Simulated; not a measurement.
# RbBr, a composed functional: a self-consistent calculation at fixed positions

Program: an electronic-structure code (development build), plane waves with its own PAW datasets. The cell matches entry 1010048 of the Crystallography Open Database, at 0.965 times its volume per atom.

## Input

Lengths are in Å, energies in eV and positions fractional. Keys for the starting density, mixing and convergence are left out.

```yaml
crystal:
  lattice:
    - [0.0, 3.38744666, 3.38744666]
    - [3.38744666, 0.0, 3.38744666]
    - [3.38744666, 3.38744666, 0.0]
  atoms:
    - { symbol: Rb, position: [0.0, 0.0, 0.0] }
    - { symbol: Br, position: [0.5, 0.5, 0.5] }
kpoints:
  mp_grid: { grid: [5, 5, 5], shift: [0.0, 0.0, 0.0] }
magnetization:
  spin_polarized: false
scf:
  occupations: { method: fermi_dirac }
  lower_state_search: "off"
hamiltonian:
  pseudopotentials: { kind: paw }
  xc: { exchange: { b88: 0.85, rpw86: 0.15 }, correlation: lda }
basis:
  ecutwfc: 420
```

## Result

- Free energy: -6167.6723 eV per cell, -3083.8362 eV per atom (its zero depends on the PAW datasets)
- Energy extrapolated to zero smearing: -6167.6723 eV per cell
- Valence electrons: 16
- k-points at the start of the run: 10
- Spin: not polarised

Electrons near each atom are the smooth valence density's integral over a sphere (radii in Å: Rb 1.40, Br 1.40). The spheres may overlap, only waves up to 11 Å⁻¹ are summed, and the values aren't ionic charges.

| Atom | Electrons |
|---|---|
| Rb 1 | 7.47 |
| Br 2 | 6.15 |

Long-wave Fourier components of the smooth valence density, as its integral over the cell times exp(-iG·r), in electrons:

| h k l | d, Å | Re | Im |
|---|---|---|---|
| 0 0 1 | 3.912 | 1.19 | 0.00 |
| 0 1 0 | 3.912 | 1.19 | 0.00 |
| 1 0 0 | 3.912 | 1.19 | 0.00 |
| 1 1 1 | 3.912 | 1.19 | 0.00 |
| 0 1 1 | 3.387 | 8.44 | 0.00 |
| 1 0 1 | 3.387 | 8.44 | 0.00 |
| 1 1 0 | 3.387 | 8.44 | 0.00 |
| 0 1 -1 | 2.395 | 4.55 | 0.00 |
| 1 0 -1 | 2.395 | 4.55 | 0.00 |
| 1 1 2 | 2.395 | 4.55 | 0.00 |
| 1 2 1 | 2.395 | 4.55 | 0.00 |
| 1 -1 0 | 2.395 | 4.55 | 0.00 |
| 2 1 1 | 2.395 | 4.55 | 0.00 |
| 0 1 2 | 2.043 | 1.16 | 0.00 |

This state isn't known to be the ground state.
